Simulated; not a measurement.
# Ga4O6Be2Se2, PBE: a self-consistent calculation at fixed positions

Program: an electronic-structure code (development build), plane waves with its own PAW datasets. The cell is a stack of two films. It was generated, and needn't be a real material.

## Input

Lengths are in Å, energies in eV and positions fractional. Keys for the starting density, mixing and convergence are left out.

```yaml
crystal:
  lattice:
    - [3.291007, 0.003105, -0.019772]
    - [-0.748852, 6.255938, -0.036213]
    - [-0.054838, -0.06027, 9.025439]
  atoms:
    - { symbol: Ga, position: [0.309684, 0.464943, 0.18488] }
    - { symbol: Ga, position: [0.065619, 0.999112, 0.295266] }
    - { symbol: Ga, position: [0.830739, 0.306816, 0.489536] }
    - { symbol: Ga, position: [0.424129, 0.637112, 0.503644] }
    - { symbol: O, position: [0.39146, 0.679093, 0.062967] }
    - { symbol: O, position: [0.019659, 0.758567, 0.389749] }
    - { symbol: O, position: [0.254067, 0.46164, 0.376578] }
    - { symbol: O, position: [0.091645, 0.002745, 0.067848] }
    - { symbol: O, position: [0.545125, 0.072699, 0.338661] }
    - { symbol: O, position: [0.798121, 0.313591, 0.088085] }
    - { symbol: Be, position: [0.213957, 0.649109, 0.675898] }
    - { symbol: Be, position: [0.733805, 0.099893, 0.832936] }
    - { symbol: Se, position: [0.609107, 0.877405, 0.667028] }
    - { symbol: Se, position: [0.158888, 0.379913, 0.867015] }
kpoints:
  mp_grid: { grid: [6, 3, 2], shift: [0.5, 0.0, 0.0] }
magnetization:
  spin_polarized: false
scf:
  occupations: { method: fermi_dirac }
  lower_state_search: "off"
hamiltonian:
  pseudopotentials: { kind: paw }
  xc: pbe
basis:
  ecutwfc: 420
```

## Result

- Free energy: -29644.4433 eV per cell, -2117.4602 eV per atom (its zero depends on the PAW datasets)
- Energy extrapolated to zero smearing: -29644.3435 eV per cell
- Valence electrons: 124
- k-points at the start of the run: 18
- Spin: not polarised

Electrons near each atom are the smooth valence density's integral over a sphere (radii in Å: Ga 1.40, O 0.95, Be 1.31, Se 1.40). The spheres may overlap, only waves up to 11 Å⁻¹ are summed, and the values aren't ionic charges.

| Atom | Electrons |
|---|---|
| Ga 1 | 13.24 |
| Ga 2 | 13.90 |
| Ga 3 | 12.20 |
| Ga 4 | 14.08 |
| O 5 | 5.49 |
| O 6 | 5.80 |
| O 7 | 6.02 |
| O 8 | 5.32 |
| O 9 | 5.88 |
| O 10 | 5.48 |
| Be 11 | 3.27 |
| Be 12 | 1.84 |
| Se 13 | 15.67 |
| Se 14 | 14.87 |

Long-wave Fourier components of the smooth valence density, as its integral over the cell times exp(-iG·r), in electrons:

| h k l | d, Å | Re | Im |
|---|---|---|---|
| 0 0 1 | 9.024 | -16.4 | -16.6 |
| 0 1 0 | 6.256 | -10.3 | -2.23 |
| 0 1 -1 | 5.173 | -0.23 | -12.4 |
| 0 1 1 | 5.110 | -9.97 | -13.0 |
| 0 0 2 | 4.512 | 4.29 | 3.01 |
| 0 1 -2 | 3.683 | -30.1 | 3.31 |
| 0 1 2 | 3.637 | -2.50 | -4.94 |
| 1 0 0 | 3.268 | 0.28 | -15.9 |
| 0 2 0 | 3.128 | 10.8 | 20.7 |
| 1 0 -1 | 3.086 | 20.6 | -5.03 |
| 1 0 1 | 3.059 | -3.59 | -21.7 |
| 1 -1 0 | 3.048 | 0.89 | 37.0 |
| 0 0 3 | 3.008 | -4.95 | -6.33 |
| 0 2 -1 | 2.968 | 20.4 | 21.9 |

This state isn't known to be the ground state.
